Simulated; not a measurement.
# O8S2Li2K2, r2SCAN: a self-consistent calculation at fixed positions

Program: an electronic-structure code (development build), plane waves with its own PAW datasets. The cell matches entry 1521953 of the Crystallography Open Database, at 0.970 times its volume per atom.

## Input

Lengths are in Å, energies in eV and positions fractional. Keys for the starting density, mixing and convergence are left out.

```yaml
crystal:
  lattice:
    - [5.09021, 0.0, 0.0]
    - [-2.545105, 4.408252, 0.0]
    - [0.0, 0.0, 8.546872]
  atoms:
    - { symbol: O, position: [0.5979, 0.9425, 0.9538] }
    - { symbol: O, position: [0.6554, 0.5979, 0.4538] }
    - { symbol: O, position: [0.0575, 0.6554, 0.9538] }
    - { symbol: O, position: [0.4021, 0.0575, 0.4538] }
    - { symbol: O, position: [0.3446, 0.4021, 0.9538] }
    - { symbol: O, position: [0.9425, 0.3446, 0.4538] }
    - { symbol: S, position: [0.3333, 0.6667, 0.9007] }
    - { symbol: S, position: [0.6666, 0.3333, 0.4007] }
    - { symbol: Li, position: [0.3333, 0.6667, 0.5134] }
    - { symbol: Li, position: [0.6666, 0.3333, 0.0134] }
    - { symbol: K, position: [0.0, 0.0, 0.1938] }
    - { symbol: K, position: [0.0, 0.0, 0.6938] }
    - { symbol: O, position: [0.3333, 0.6667, 0.731] }
    - { symbol: O, position: [0.6666, 0.3333, 0.231] }
kpoints:
  mp_grid: { grid: [4, 4, 2], shift: [0.0, 0.0, 0.0] }
magnetization:
  spin_polarized: false
scf:
  occupations: { method: fermi_dirac, width: 0.011 }
  lower_state_search: "off"
hamiltonian:
  pseudopotentials: { kind: paw }
  xc: r2scan
basis:
  ecutwfc: 500
```

## Result

- Free energy: -9863.2025 eV per cell, -704.5145 eV per atom (its zero depends on the PAW datasets)
- Energy extrapolated to zero smearing: -9863.2025 eV per cell
- Valence electrons: 84
- k-points at the start of the run: 20
- Spin: not polarised

Electrons near each atom are the smooth valence density's integral over a sphere (radii in Å: O 0.95, S 1.32, Li 1.40, K 1.40). The spheres may overlap, only waves up to 11 Å⁻¹ are summed, and the values aren't ionic charges.

| Atom | Electrons |
|---|---|
| O 1 | 6.04 |
| O 2 | 6.04 |
| O 3 | 6.04 |
| O 4 | 6.04 |
| O 5 | 6.04 |
| O 6 | 6.04 |
| S 7 | 10.80 |
| S 8 | 10.80 |
| Li 9 | 3.92 |
| Li 10 | 3.92 |
| K 11 | 7.83 |
| K 12 | 7.83 |
| O 13 | 6.05 |
| O 14 | 6.05 |

Long-wave Fourier components of the smooth valence density, as its integral over the cell times exp(-iG·r), in electrons:

| h k l | d, Å | Re | Im |
|---|---|---|---|
| 0 1 0 | 4.408 | -2.74 | 0.00 |
| 1 0 0 | 4.408 | -2.74 | 0.00 |
| 1 -1 0 | 4.408 | -2.74 | 0.00 |
| 0 0 2 | 4.273 | 13.1 | 12.5 |
| 0 1 1 | 3.918 | -14.3 | 5.75 |
| 0 1 -1 | 3.918 | 14.3 | 5.75 |
| 1 0 1 | 3.918 | 14.3 | -5.74 |
| 1 0 -1 | 3.918 | -14.3 | -5.75 |
| 1 -1 1 | 3.918 | -14.3 | 5.74 |
| 1 -1 -1 | 3.918 | 14.3 | 5.75 |
| 0 1 2 | 3.068 | -9.33 | -9.64 |
| 0 1 -2 | 3.068 | -9.33 | 9.64 |
| 1 0 2 | 3.068 | -9.33 | -9.64 |
| 1 0 -2 | 3.068 | -9.33 | 9.64 |

This state isn't known to be the ground state.
